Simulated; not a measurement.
# BiO8Cr2Mn, r2SCAN: a self-consistent calculation at fixed positions

Program: an electronic-structure code (development build), plane waves with its own PAW datasets. The cell is a known structure type with other elements put in, then strained and with its atoms displaced. It was generated, and needn't be a real material.

## Input

Lengths are in Å, energies in eV and positions fractional. Keys for the starting density, mixing and convergence are left out.

```yaml
crystal:
  lattice:
    - [0.066608, 4.946752, -0.023484]
    - [4.913108, 0.066608, -0.019003]
    - [2.512018, 2.534064, -5.863886]
  atoms:
    - { symbol: Bi, position: [0.498338, 0.501627, 0.000298] }
    - { symbol: O, position: [0.188401, 0.317585, 0.853327] }
    - { symbol: O, position: [0.667293, 0.074671, 0.140503] }
    - { symbol: O, position: [0.950164, 0.808783, 0.854753] }
    - { symbol: O, position: [0.165914, 0.797935, 0.159635] }
    - { symbol: Cr, position: [0.984581, 0.019088, 0.993249] }
    - { symbol: O, position: [0.794441, 0.433566, 0.635192] }
    - { symbol: O, position: [0.581266, 0.448079, 0.321073] }
    - { symbol: O, position: [0.551541, 0.909321, 0.680766] }
    - { symbol: O, position: [0.081665, 0.220695, 0.33895] }
    - { symbol: Mn, position: [0.261995, 0.745525, 0.500863] }
    - { symbol: Cr, position: [0.740807, 0.249533, 0.494951] }
kpoints:
  mp_grid: { grid: [4, 4, 3], shift: [0.0, 0.5, 0.5] }
magnetization:
  spin_polarized: false
scf:
  occupations: { method: methfessel_paxton, width: 0.0127 }
  lower_state_search: "off"
hamiltonian:
  pseudopotentials: { kind: paw }
  xc: r2scan
basis:
  ecutwfc: 500
```

## Result

- Free energy: -27622.8891 eV per cell, -2301.9074 eV per atom (its zero depends on the PAW datasets)
- Energy extrapolated to zero smearing: -27622.8891 eV per cell
- Valence electrons: 106
- k-points at the start of the run: 24
- Spin: not polarised

Electrons near each atom are the smooth valence density's integral over a sphere (radii in Å: Bi 1.40, O 0.95, Cr 1.40, Mn 1.40). The spheres may overlap, only waves up to 11 Å⁻¹ are summed, and the values aren't ionic charges.

| Atom | Electrons |
|---|---|
| Bi 1 | 12.62 |
| O 2 | 5.87 |
| O 3 | 5.84 |
| O 4 | 5.72 |
| O 5 | 5.66 |
| Cr 6 | 16.99 |
| O 7 | 5.74 |
| O 8 | 5.75 |
| O 9 | 5.73 |
| O 10 | 5.73 |
| Mn 11 | 13.65 |
| Cr 12 | 16.52 |

Long-wave Fourier components of the smooth valence density, as its integral over the cell times exp(-iG·r), in electrons:

| h k l | d, Å | Re | Im |
|---|---|---|---|
| 0 0 1 | 5.842 | 0.74 | -0.52 |
| 1 0 1 | 4.569 | 4.22 | -0.66 |
| 0 1 1 | 4.540 | 2.48 | 2.16 |
| 1 0 0 | 4.539 | 2.45 | 3.38 |
| 0 1 0 | 4.516 | 1.76 | -3.45 |
| 1 1 1 | 3.533 | -1.45 | -1.10 |
| 1 -1 0 | 3.439 | -3.07 | 1.91 |
| 1 0 2 | 3.074 | 9.09 | 8.61 |
| 0 1 2 | 3.063 | 7.81 | -5.73 |
| 1 0 -1 | 3.046 | 8.82 | -4.75 |
| 0 1 -1 | 3.041 | 11.4 | 2.54 |
| 1 1 2 | 3.039 | 36.6 | -0.70 |
| 1 1 0 | 3.007 | 35.6 | -0.62 |
| 1 -1 1 | 2.965 | 34.1 | 2.42 |

This state isn't known to be the ground state.
